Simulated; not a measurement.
# CsO8AuSe2, r2SCAN: a self-consistent calculation at fixed positions

Program: an electronic-structure code (development build), plane waves with its own PAW datasets. The cell is a known structure type with other elements put in, then strained and with its atoms displaced. It was generated, and needn't be a real material.

## Input

Lengths are in Å, energies in eV and positions fractional. Keys for the starting density, mixing and convergence are left out.

```yaml
crystal:
  lattice:
    - [-0.040197, 5.269771, -0.014261]
    - [5.531318, -2.676365, -0.014418]
    - [3.391288, -0.007264, -6.703542]
  atoms:
    - { symbol: Cs, position: [0.503948, 0.988847, 0.518352] }
    - { symbol: O, position: [0.676521, 0.365279, 0.063337] }
    - { symbol: O, position: [0.337556, 0.651256, 0.919261] }
    - { symbol: Au, position: [0.971864, 0.982102, 0.007582] }
    - { symbol: O, position: [0.35954, 0.234063, 0.795259] }
    - { symbol: O, position: [0.128165, 0.758628, 0.204405] }
    - { symbol: O, position: [0.620737, 0.727369, 0.213535] }
    - { symbol: O, position: [0.863389, 0.2473, 0.805353] }
    - { symbol: Se, position: [0.679611, 0.389693, 0.833591] }
    - { symbol: Se, position: [0.297304, 0.616462, 0.153549] }
    - { symbol: O, position: [0.870249, 0.707906, 0.683923] }
    - { symbol: O, position: [0.150532, 0.308978, 0.317899] }
kpoints:
  mp_grid: { grid: [4, 4, 3], shift: [0.5, 0.0, 0.0] }
magnetization:
  spin_polarized: false
scf:
  occupations: { method: fermi_dirac }
  lower_state_search: "off"
hamiltonian:
  pseudopotentials: { kind: paw }
  xc: r2scan
basis:
  ecutwfc: 500
```

## Result

- Free energy: -34341.7597 eV per cell, -2861.8133 eV per atom (its zero depends on the PAW datasets)
- Energy extrapolated to zero smearing: -34341.7572 eV per cell
- Valence electrons: 108
- k-points at the start of the run: 24
- Spin: not polarised

Electrons near each atom are the smooth valence density's integral over a sphere (radii in Å: Cs 1.40, O 0.95, Au 1.40, Se 1.40). The spheres may overlap, only waves up to 11 Å⁻¹ are summed, and the values aren't ionic charges.

| Atom | Electrons |
|---|---|
| Cs 1 | 6.71 |
| O 2 | 5.74 |
| O 3 | 5.71 |
| Au 4 | 18.04 |
| O 5 | 5.85 |
| O 6 | 5.84 |
| O 7 | 5.84 |
| O 8 | 5.87 |
| Se 9 | 18.50 |
| Se 10 | 18.34 |
| O 11 | 5.81 |
| O 12 | 5.85 |

Long-wave Fourier components of the smooth valence density, as its integral over the cell times exp(-iG·r), in electrons:

| h k l | d, Å | Re | Im |
|---|---|---|---|
| 0 0 1 | 6.690 | 37.2 | 1.02 |
| 0 1 1 | 5.259 | 16.2 | 2.27 |
| 0 1 0 | 4.907 | -8.95 | 2.92 |
| 1 -1 0 | 4.674 | 2.88 | -0.24 |
| 1 0 0 | 4.612 | 1.62 | 1.65 |
| 1 -1 -1 | 4.280 | -14.8 | 0.99 |
| 1 0 1 | 4.257 | -15.2 | -0.59 |
| 0 1 2 | 3.640 | 48.0 | -0.36 |
| 1 -1 1 | 3.499 | 28.2 | -0.20 |
| 1 0 -1 | 3.460 | 26.5 | 3.91 |
| 0 0 2 | 3.345 | -9.66 | -1.14 |
| 0 1 -1 | 3.304 | -22.8 | 0.89 |
| 1 0 2 | 3.042 | -1.16 | 0.04 |
| 1 -1 -2 | 3.042 | 0.47 | 1.83 |

This state isn't known to be the ground state.
